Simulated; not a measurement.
# Cr2F6, r2SCAN +U: a self-consistent calculation at fixed positions

Program: an electronic-structure code (development build), plane waves with its own PAW datasets. The cell matches entry 2102659 of the Crystallography Open Database, at 1.041 times its volume per atom.

## Input

Lengths are in Å, energies in eV and positions fractional. Keys for the starting density, mixing and convergence are left out.

```yaml
crystal:
  lattice:
    - [2.34432317, 1.35350016, 4.44660822]
    - [-2.34432317, 1.35350016, 4.44660822]
    - [0.0, -2.7069902, 4.44660822]
  atoms:
    - { symbol: Cr, position: [0.0, 0.0, 0.0] }
    - { symbol: Cr, position: [0.5, 0.5, 0.5] }
    - { symbol: F, position: [0.909, 0.591, 0.25] }
    - { symbol: F, position: [0.25, 0.909, 0.591] }
    - { symbol: F, position: [0.591, 0.25, 0.909] }
    - { symbol: F, position: [0.091, 0.409, 0.75] }
    - { symbol: F, position: [0.75, 0.091, 0.409] }
    - { symbol: F, position: [0.409, 0.75, 0.091] }
kpoints:
  mp_grid: { grid: [5, 5, 5], shift: [0.5, 0.5, 0.5] }
magnetization:
  spin_polarized: true
scf:
  occupations: { method: fermi_dirac, width: 0.0205 }
hamiltonian:
  pseudopotentials: { kind: paw }
  xc: r2scan
  hubbard: { projectors: atomic, sites: [{ species: Cr, l: d, u_eff: 6.9 }] }
basis:
  ecutwfc: 500
```

## Result

- Free energy: -11621.8621 eV per cell, -1452.7328 eV per atom (its zero depends on the PAW datasets)
- Energy extrapolated to zero smearing: -11621.8621 eV per cell
- Valence electrons: 70
- k-points at the start of the run: 19
- Spin: collinear
- Total spin moment of the cell: about 6.0 μB

Electrons near each atom are the smooth valence density's integral over a sphere (radii in Å: Cr 1.40, F 0.96). The spheres may overlap, only waves up to 11 Å⁻¹ are summed, and the values aren't ionic charges. The spin moments are the program's own, from other spheres that don't overlap.

| Atom | Electrons | Spin moment, μB |
|---|---|---|
| Cr 1 | 14.20 | 2.48 |
| Cr 2 | 14.20 | 2.48 |
| F 3 | 6.82 | -0.02 |
| F 4 | 6.82 | -0.02 |
| F 5 | 6.82 | -0.02 |
| F 6 | 6.82 | -0.02 |
| F 7 | 6.82 | -0.02 |
| F 8 | 6.82 | -0.02 |

Long-wave Fourier components of the smooth valence density, as its integral over the cell times exp(-iG·r), in electrons:

| h k l | d, Å | Re | Im |
|---|---|---|---|
| 0 1 1 | 3.468 | 20.7 | 0.00 |
| 1 0 1 | 3.468 | 20.7 | 0.00 |
| 1 1 0 | 3.468 | 20.7 | 0.00 |
| 1 2 1 | 2.577 | 15.6 | 0.00 |
| 2 1 1 | 2.577 | 15.6 | 0.00 |
| 1 1 2 | 2.577 | 15.6 | 0.00 |
| 0 1 -1 | 2.344 | 1.41 | 0.00 |
| 1 0 -1 | 2.344 | 1.41 | 0.00 |
| 1 -1 0 | 2.344 | 1.41 | 0.00 |
| 2 2 2 | 2.223 | -12.1 | 0.00 |
| 0 2 1 | 2.074 | -21.6 | 0.00 |
| 1 2 0 | 2.074 | 21.6 | 0.00 |
| 2 0 1 | 2.074 | 21.6 | 0.00 |
| 2 1 0 | 2.074 | -21.6 | 0.00 |

This state isn't known to be the ground state.
